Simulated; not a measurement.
# SrSbC3, a composed functional: a self-consistent calculation at fixed positions

Program: an electronic-structure code (development build), plane waves with its own PAW datasets. The cell is a known structure type with other elements put in, at an estimated volume. It was generated, and needn't be a real material.

## Input

Lengths are in Å, energies in eV and positions fractional. Keys for the starting density, mixing and convergence are left out.

```yaml
crystal:
  lattice:
    - [0.0, 4.126811, 0.0]
    - [4.126811, 0.0, 0.0]
    - [2.063406, 2.063406, -4.837588]
  atoms:
    - { symbol: Sr, position: [0.0, 0.0, 0.0] }
    - { symbol: Sb, position: [0.642, 0.642, 0.716] }
    - { symbol: C, position: [0.745, 0.245, 0.51] }
    - { symbol: C, position: [0.245, 0.745, 0.51] }
    - { symbol: C, position: [0.409, 0.409, 0.182] }
kpoints:
  mp_grid: { grid: [5, 5, 4], shift: [0.0, 0.0, 0.5] }
magnetization:
  spin_polarized: false
scf:
  occupations: { method: fermi_dirac }
  lower_state_search: "off"
hamiltonian:
  pseudopotentials: { kind: paw }
  xc: { exchange: { rpw86: 0.15, pbe: 0.85 }, correlation: vwn5 }
basis:
  ecutwfc: 420
```

## Result

- Free energy: -10903.0902 eV per cell, -2180.6180 eV per atom (its zero depends on the PAW datasets)
- Energy extrapolated to zero smearing: -10903.0442 eV per cell
- Valence electrons: 37
- k-points at the start of the run: 30
- Spin: not polarised

Electrons near each atom are the smooth valence density's integral over a sphere (radii in Å: Sr 1.40, Sb 1.40, C 1.06). The spheres may overlap, only waves up to 11 Å⁻¹ are summed, and the values aren't ionic charges.

| Atom | Electrons |
|---|---|
| Sr 1 | 8.08 |
| Sb 2 | 13.39 |
| C 3 | 3.39 |
| C 4 | 3.39 |
| C 5 | 3.30 |

Long-wave Fourier components of the smooth valence density, as its integral over the cell times exp(-iG·r), in electrons:

| h k l | d, Å | Re | Im |
|---|---|---|---|
| 0 0 1 | 4.838 | -0.69 | 8.88 |
| 0 1 0 | 3.796 | -3.15 | 6.55 |
| 0 1 1 | 3.796 | -3.15 | -6.54 |
| 1 0 0 | 3.796 | -3.15 | 6.55 |
| 1 0 1 | 3.796 | -3.15 | -6.54 |
| 1 1 1 | 2.918 | 10.8 | 0.00 |
| 1 -1 0 | 2.918 | 10.8 | 0.00 |
| 0 1 2 | 2.541 | 10.8 | -1.62 |
| 0 1 -1 | 2.541 | 10.8 | 1.61 |
| 1 0 2 | 2.541 | 10.8 | -1.62 |
| 1 0 -1 | 2.541 | 10.8 | 1.61 |
| 1 1 0 | 2.499 | 6.44 | -5.54 |
| 1 1 2 | 2.499 | 6.44 | 5.54 |
| 1 -1 1 | 2.499 | 6.44 | 5.54 |

This state isn't known to be the ground state.
